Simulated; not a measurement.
# O4Er2Rb2, r2SCAN: a self-consistent calculation at fixed positions

Program: an electronic-structure code (development build), plane waves with its own PAW datasets. The cell is strained, with displaced atoms. It was generated, and needn't be a real material.

## Input

Lengths are in Å, energies in eV and positions fractional. Keys for the starting density, mixing and convergence are left out.

```yaml
crystal:
  lattice:
    - [5.479001, 3.174025, -0.038776]
    - [-1.732699, 3.011844, 0.104123]
    - [-1.913441, 1.124957, 6.443489]
  atoms:
    - { symbol: O, position: [0.105116, 0.660423, 0.662866] }
    - { symbol: O, position: [0.613876, 0.161241, 0.674385] }
    - { symbol: O, position: [0.384592, 0.830306, 0.324125] }
    - { symbol: O, position: [0.88242, 0.342262, 0.329844] }
    - { symbol: Er, position: [0.250577, 0.251318, 0.499357] }
    - { symbol: Er, position: [0.751045, 0.742804, 0.498776] }
    - { symbol: Rb, position: [0.003391, 0.985578, 0.003207] }
    - { symbol: Rb, position: [0.495203, 0.492742, 0.003625] }
kpoints:
  mp_grid: { grid: [3, 6, 3], shift: [0.0, 0.5, 0.0] }
magnetization:
  spin_polarized: false
scf:
  occupations: { method: fermi_dirac }
  lower_state_search: standard
hamiltonian:
  pseudopotentials: { kind: paw }
  xc: r2scan
basis:
  ecutwfc: 500
```

## Result

- Free energy: -33034.5105 eV per cell, -4129.3138 eV per atom (its zero depends on the PAW datasets)
- Energy extrapolated to zero smearing: -33034.1690 eV per cell
- Valence electrons: 86
- k-points at the start of the run: 27
- Spin: not polarised

Electrons near each atom are the smooth valence density's integral over a sphere (radii in Å: O 0.95, Er 1.40, Rb 1.40). The spheres may overlap, only waves up to 11 Å⁻¹ are summed, and the values aren't ionic charges.

| Atom | Electrons |
|---|---|
| O 1 | 5.67 |
| O 2 | 5.66 |
| O 3 | 5.67 |
| O 4 | 5.67 |
| Er 5 | 19.99 |
| Er 6 | 20.01 |
| Rb 7 | 7.51 |
| Rb 8 | 7.51 |

Long-wave Fourier components of the smooth valence density, as its integral over the cell times exp(-iG·r), in electrons:

| h k l | d, Å | Re | Im |
|---|---|---|---|
| 0 0 1 | 6.376 | -35.7 | -0.70 |
| 1 0 0 | 6.234 | 0.20 | -0.06 |
| 1 0 -1 | 4.909 | -0.24 | -0.52 |
| 1 0 1 | 4.111 | -0.79 | -0.18 |
| 0 1 1 | 3.401 | 1.69 | 0.36 |
| 0 1 0 | 3.298 | -1.17 | 0.38 |
| 0 0 2 | 3.188 | 28.5 | -0.30 |
| 2 0 0 | 3.117 | -18.0 | 0.52 |
| 1 0 -2 | 3.065 | 0.97 | -0.26 |
| 1 -1 -1 | 3.029 | -17.1 | 0.51 |
| 2 0 -1 | 3.017 | 20.0 | -0.74 |
| 1 1 0 | 2.988 | -17.6 | 0.30 |
| 1 1 1 | 2.944 | 19.6 | 0.20 |
| 1 -1 0 | 2.848 | 18.8 | -1.37 |

This state isn't known to be the ground state.
